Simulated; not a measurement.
# Rb2Sn2Sb2, PBEsol: a self-consistent calculation at fixed positions

Program: an electronic-structure code (development build), plane waves with its own PAW datasets. The cell is a known structure type with other elements put in, at an estimated volume, with no exact symmetry. It was generated, and needn't be a real material.

## Input

Lengths are in Å, energies in eV and positions fractional. Keys for the starting density, mixing and convergence are left out.

```yaml
crystal:
  lattice:
    - [2.25730109, 3.87127537, -0.04493345]
    - [-2.29204145, 3.89133211, -0.00480386]
    - [-0.12122703, -0.08674762, 13.6399735]
  atoms:
    - { symbol: Rb, position: [0.19057, 0.420257, 0.682678] }
    - { symbol: Rb, position: [0.645841, 0.66354, 0.225806] }
    - { symbol: Sn, position: [0.981332, 0.054571, 0.998412] }
    - { symbol: Sn, position: [0.044601, 0.017201, 0.519639] }
    - { symbol: Sb, position: [0.359713, 0.316187, 0.37028] }
    - { symbol: Sb, position: [0.719663, 0.557746, 0.911947] }
kpoints:
  mp_grid: { grid: [5, 5, 2], shift: [0.5, 0.0, 0.0] }
magnetization:
  spin_polarized: false
scf:
  occupations: { method: cold, width: 0.0816 }
  lower_state_search: "off"
hamiltonian:
  pseudopotentials: { kind: paw }
  xc: pbesol
basis:
  ecutwfc: 420
```

## Result

- Free energy: -31147.9498 eV per cell, -5191.3250 eV per atom (its zero depends on the PAW datasets)
- Energy extrapolated to zero smearing: -31147.9499 eV per cell
- Valence electrons: 76
- k-points at the start of the run: 26
- Spin: not polarised

Electrons near each atom are the smooth valence density's integral over a sphere (radii in Å: Rb 1.40, Sn 1.40, Sb 1.40). The spheres may overlap, only waves up to 11 Å⁻¹ are summed, and the values aren't ionic charges.

| Atom | Electrons |
|---|---|
| Rb 1 | 7.48 |
| Rb 2 | 7.49 |
| Sn 3 | 12.42 |
| Sn 4 | 12.08 |
| Sb 5 | 13.01 |
| Sb 6 | 13.33 |

Long-wave Fourier components of the smooth valence density, as its integral over the cell times exp(-iG·r), in electrons:

| h k l | d, Å | Re | Im |
|---|---|---|---|
| 0 0 1 | 13.637 | 0.32 | -1.82 |
| 0 0 2 | 6.819 | 17.6 | 14.8 |
| 0 0 3 | 4.546 | 11.6 | 11.9 |
| 0 1 0 | 3.940 | -2.92 | -8.26 |
| 1 0 0 | 3.909 | 9.14 | -0.06 |
| 1 1 0 | 3.881 | 5.95 | -8.49 |
| 0 1 1 | 3.794 | -6.35 | 6.96 |
| 1 0 -1 | 3.780 | 4.37 | 10.8 |
| 0 1 -1 | 3.776 | -2.42 | 11.7 |
| 1 1 -1 | 3.745 | -1.14 | -17.7 |
| 1 0 1 | 3.736 | -0.34 | 30.5 |
| 1 1 1 | 3.720 | 8.39 | -14.0 |
| 0 1 2 | 3.425 | 23.7 | -14.7 |
| 1 0 -2 | 3.424 | 22.6 | 13.1 |

This state isn't known to be the ground state.
